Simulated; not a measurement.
# Si2Al3Dy2, r2SCAN: a self-consistent calculation at fixed positions

Program: an electronic-structure code (development build), plane waves with its own PAW datasets. The cell is strained, with displaced atoms. It was generated, and needn't be a real material.

## Input

Lengths are in Å, energies in eV and positions fractional. Keys for the starting density, mixing and convergence are left out.

```yaml
crystal:
  lattice:
    - [0.052282, 4.080736, -0.085656]
    - [5.044446, -1.974593, 0.170339]
    - [1.089194, 0.153666, -6.285213]
  atoms:
    - { symbol: Si, position: [0.064849, 0.186715, 0.370351] }
    - { symbol: Si, position: [0.965242, 0.857406, 0.634926] }
    - { symbol: Al, position: [0.34296, 0.586861, 0.851082] }
    - { symbol: Al, position: [0.69594, 0.403282, 0.150941] }
    - { symbol: Dy, position: [0.606396, 0.252255, 0.678891] }
    - { symbol: Dy, position: [0.366155, 0.747492, 0.316429] }
    - { symbol: Al, position: [0.006855, 0.964022, 0.011785] }
kpoints:
  mp_grid: { grid: [5, 4, 3], shift: [0.5, 0.0, 0.0] }
magnetization:
  spin_polarized: false
scf:
  occupations: { method: fermi_dirac }
  lower_state_search: standard
hamiltonian:
  pseudopotentials: { kind: paw }
  xc: r2scan
basis:
  ecutwfc: 500
```

## Result

- Free energy: -24129.0227 eV per cell, -3447.0032 eV per atom (its zero depends on the PAW datasets)
- Energy extrapolated to zero smearing: -24128.7276 eV per cell
- Valence electrons: 57
- k-points at the start of the run: 31
- Spin: not polarised

Electrons near each atom are the smooth valence density's integral over a sphere (radii in Å: Si 1.40, Al 1.40, Dy 1.40). The spheres may overlap, only waves up to 11 Å⁻¹ are summed, and the values aren't ionic charges.

| Atom | Electrons |
|---|---|
| Si 1 | 3.66 |
| Si 2 | 3.66 |
| Al 3 | 2.09 |
| Al 4 | 2.12 |
| Dy 5 | 18.02 |
| Dy 6 | 18.02 |
| Al 7 | 2.10 |

Long-wave Fourier components of the smooth valence density, as its integral over the cell times exp(-iG·r), in electrons:

| h k l | d, Å | Re | Im |
|---|---|---|---|
| 0 0 1 | 6.306 | -14.3 | -0.32 |
| 0 1 0 | 5.017 | 0.90 | -0.07 |
| 0 1 1 | 4.237 | 22.9 | 1.25 |
| 1 0 0 | 3.802 | -17.6 | -2.14 |
| 1 -1 0 | 3.753 | -16.0 | -1.82 |
| 0 1 -1 | 3.675 | -24.1 | 0.53 |
| 1 0 1 | 3.403 | -9.78 | -0.79 |
| 1 -1 -1 | 3.245 | -11.3 | -1.23 |
| 1 -1 1 | 3.205 | 24.5 | 2.49 |
| 0 0 2 | 3.153 | -16.9 | -0.61 |
| 1 0 -1 | 3.126 | 22.3 | 1.99 |
| 0 1 2 | 2.864 | -16.5 | -0.80 |
| 1 1 0 | 2.610 | 16.4 | 1.30 |
| 1 -2 0 | 2.563 | 16.6 | 1.21 |

This state isn't known to be the ground state.
